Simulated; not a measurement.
# K2Sc2As2, PBE: a self-consistent calculation at fixed positions

Program: an electronic-structure code (development build), plane waves with its own PAW datasets. The cell is a known structure type with other elements put in, at an estimated volume. It was generated, and needn't be a real material.

## Input

Lengths are in Å, energies in eV and positions fractional. Keys for the starting density, mixing and convergence are left out.

```yaml
crystal:
  lattice:
    - [4.023072, 0.0, 0.0]
    - [-2.011536, 3.484086, 0.0]
    - [0.0, 0.0, 12.569403]
  atoms:
    - { symbol: K, position: [0.3333, 0.6667, 0.0] }
    - { symbol: K, position: [0.6666, 0.3333, 0.5] }
    - { symbol: Sc, position: [0.0, 0.0, 0.2823] }
    - { symbol: Sc, position: [0.0, 0.0, 0.7823] }
    - { symbol: As, position: [0.3333, 0.6667, 0.6795] }
    - { symbol: As, position: [0.6666, 0.3333, 0.1795] }
kpoints:
  mp_grid: { grid: [5, 5, 2], shift: [0.0, 0.0, 0.0] }
magnetization:
  spin_polarized: false
scf:
  occupations: { method: fermi_dirac }
  lower_state_search: "off"
hamiltonian:
  pseudopotentials: { kind: paw }
  xc: pbe
basis:
  ecutwfc: 420
```

## Result

- Free energy: -17061.4879 eV per cell, -2843.5813 eV per atom (its zero depends on the PAW datasets)
- Energy extrapolated to zero smearing: -17061.3866 eV per cell
- Valence electrons: 70
- k-points at the start of the run: 18
- Spin: not polarised

Electrons near each atom are the smooth valence density's integral over a sphere (radii in Å: K 1.40, Sc 1.40, As 1.40). The spheres may overlap, only waves up to 11 Å⁻¹ are summed, and the values aren't ionic charges.

| Atom | Electrons |
|---|---|
| K 1 | 7.88 |
| K 2 | 7.88 |
| Sc 3 | 9.50 |
| Sc 4 | 9.50 |
| As 5 | 14.15 |
| As 6 | 14.15 |

Long-wave Fourier components of the smooth valence density, as its integral over the cell times exp(-iG·r), in electrons:

| h k l | d, Å | Re | Im |
|---|---|---|---|
| 0 0 2 | 6.285 | -19.5 | -13.9 |
| 0 1 0 | 3.484 | -2.84 | 0.00 |
| 1 0 0 | 3.484 | -2.85 | -0.01 |
| 1 -1 0 | 3.484 | -2.85 | -0.01 |
| 0 1 1 | 3.357 | -17.0 | 1.54 |
| 0 1 -1 | 3.357 | 17.0 | 1.54 |
| 1 0 1 | 3.357 | 17.0 | -1.53 |
| 1 0 -1 | 3.357 | -17.0 | -1.54 |
| 1 -1 1 | 3.357 | -17.0 | 1.53 |
| 1 -1 -1 | 3.357 | 17.0 | 1.54 |
| 0 0 4 | 3.142 | 15.5 | 10.9 |
| 0 1 2 | 3.047 | -10.4 | 12.8 |
| 0 1 -2 | 3.047 | -10.4 | -12.8 |
| 1 0 2 | 3.047 | -10.4 | 12.8 |

This state isn't known to be the ground state.
